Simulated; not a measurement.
# Ca4Li2, PBE: a self-consistent calculation at fixed positions

Program: an electronic-structure code (development build), plane waves with its own PAW datasets. The cell is a known structure type with other elements put in, at an estimated volume, with no exact symmetry. It was generated, and needn't be a real material.

## Input

Lengths are in Å, energies in eV and positions fractional. Keys for the starting density, mixing and convergence are left out.

```yaml
crystal:
  lattice:
    - [-0.0491932, 4.50906722, 0.01439413]
    - [4.47082109, -0.0491932, 0.03941585]
    - [2.14458073, 2.20574951, -7.58952259]
  atoms:
    - { symbol: Ca, position: [0.506901, 0.995869, 0.987824] }
    - { symbol: Ca, position: [0.002145, 0.523262, 0.019298] }
    - { symbol: Ca, position: [0.342249, 0.288704, 0.367126] }
    - { symbol: Ca, position: [0.624073, 0.552575, 0.689114] }
    - { symbol: Li, position: [0.161719, 0.163436, 0.733619] }
    - { symbol: Li, position: [0.864191, 0.809882, 0.265992] }
kpoints:
  mp_grid: { grid: [4, 4, 3], shift: [0.5, 0.5, 0.5] }
magnetization:
  spin_polarized: false
scf:
  occupations: { method: fermi_dirac, width: 0.0625 }
  lower_state_search: "off"
hamiltonian:
  pseudopotentials: { kind: paw }
  xc: pbe
basis:
  ecutwfc: 420
```

## Result

- Free energy: -7673.7513 eV per cell, -1278.9585 eV per atom (its zero depends on the PAW datasets)
- Energy extrapolated to zero smearing: -7673.7245 eV per cell
- Valence electrons: 46
- k-points at the start of the run: 24
- Spin: not polarised

Electrons near each atom are the smooth valence density's integral over a sphere (radii in Å: Ca 1.40, Li 1.40). The spheres may overlap, only waves up to 11 Å⁻¹ are summed, and the values aren't ionic charges.

| Atom | Electrons |
|---|---|
| Ca 1 | 8.63 |
| Ca 2 | 8.62 |
| Ca 3 | 8.42 |
| Ca 4 | 8.51 |
| Li 5 | 2.84 |
| Li 6 | 2.74 |

Long-wave Fourier components of the smooth valence density, as its integral over the cell times exp(-iG·r), in electrons:

| h k l | d, Å | Re | Im |
|---|---|---|---|
| 0 0 1 | 7.615 | 7.93 | 1.28 |
| 1 0 0 | 4.331 | -6.34 | -0.97 |
| 1 0 1 | 4.315 | -1.31 | -1.15 |
| 0 1 0 | 4.309 | -6.41 | -3.24 |
| 0 1 1 | 4.268 | 0.41 | 1.72 |
| 0 0 2 | 3.808 | 3.46 | 1.40 |
| 0 1 -1 | 3.384 | 5.65 | 6.96 |
| 1 0 -1 | 3.382 | 8.23 | 4.97 |
| 1 0 2 | 3.360 | 8.42 | -4.79 |
| 0 1 2 | 3.326 | 9.43 | 4.75 |
| 1 -1 0 | 3.209 | 2.79 | -5.40 |
| 1 1 1 | 3.140 | 1.78 | 5.53 |
| 1 -1 1 | 2.966 | -16.3 | 2.90 |
| 1 -1 -1 | 2.949 | -16.5 | 0.77 |

This state isn't known to be the ground state.
